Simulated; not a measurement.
# Si2Dy, PBE: a self-consistent calculation at fixed positions

Program: an electronic-structure code (development build), plane waves with its own PAW datasets. The cell matches entry 1529989 of the Crystallography Open Database, at 1.035 times its volume per atom.

## Input

Lengths are in Å, energies in eV and positions fractional. Keys for the starting density, mixing and convergence are left out.

```yaml
crystal:
  lattice:
    - [3.873734, 0.0, 0.0]
    - [-1.936867, 3.354754, 0.0]
    - [0.0, 0.0, 4.156931]
  atoms:
    - { symbol: Si, position: [0.3333, 0.6667, 0.5] }
    - { symbol: Si, position: [0.6666, 0.3333, 0.5] }
    - { symbol: Dy, position: [0.0, 0.0, 0.0] }
kpoints:
  mp_grid: { grid: [5, 5, 4], shift: [0.0, 0.0, 0.0] }
magnetization:
  spin_polarized: false
scf:
  occupations: { method: fermi_dirac }
  lower_state_search: "off"
hamiltonian:
  pseudopotentials: { kind: paw }
  xc: pbe
basis:
  ecutwfc: 420
```

## Result

- Free energy: -11875.2040 eV per cell, -3958.4013 eV per atom (its zero depends on the PAW datasets)
- Energy extrapolated to zero smearing: -11874.8587 eV per cell
- Valence electrons: 28
- k-points at the start of the run: 27
- Spin: not polarised

Electrons near each atom are the smooth valence density's integral over a sphere (radii in Å: Si 1.40, Dy 1.40). The spheres may overlap, only waves up to 11 Å⁻¹ are summed, and the values aren't ionic charges.

| Atom | Electrons |
|---|---|
| Si 1 | 3.86 |
| Si 2 | 3.86 |
| Dy 3 | 18.00 |

Long-wave Fourier components of the smooth valence density, as the integral over the cell of the density times exp(-iG·r), in electrons:

| h k l | d, Å | Re | Im |
|---|---|---|---|
| 0 0 1 | 4.157 | 11.2 | 0.00 |
| 0 1 0 | 3.355 | 12.2 | 0.00 |
| 1 0 0 | 3.355 | 12.2 | 0.00 |
| 1 -1 0 | 3.355 | 12.2 | 0.00 |
| 0 1 1 | 2.611 | 12.0 | 0.00 |
| 0 1 -1 | 2.611 | 12.0 | 0.00 |
| 1 0 1 | 2.611 | 12.0 | 0.00 |
| 1 0 -1 | 2.611 | 12.0 | 0.00 |
| 1 -1 1 | 2.611 | 12.0 | 0.00 |
| 1 -1 -1 | 2.611 | 12.0 | 0.00 |
| 0 0 2 | 2.079 | 9.23 | 0.00 |
| 1 1 0 | 1.937 | 8.23 | 0.00 |
| 1 -2 0 | 1.937 | 8.23 | 0.00 |
| 2 -1 0 | 1.937 | 8.23 | 0.00 |

This state isn't known to be the ground state. Spin polarisation was switched off, and a magnetic state may lie much lower.
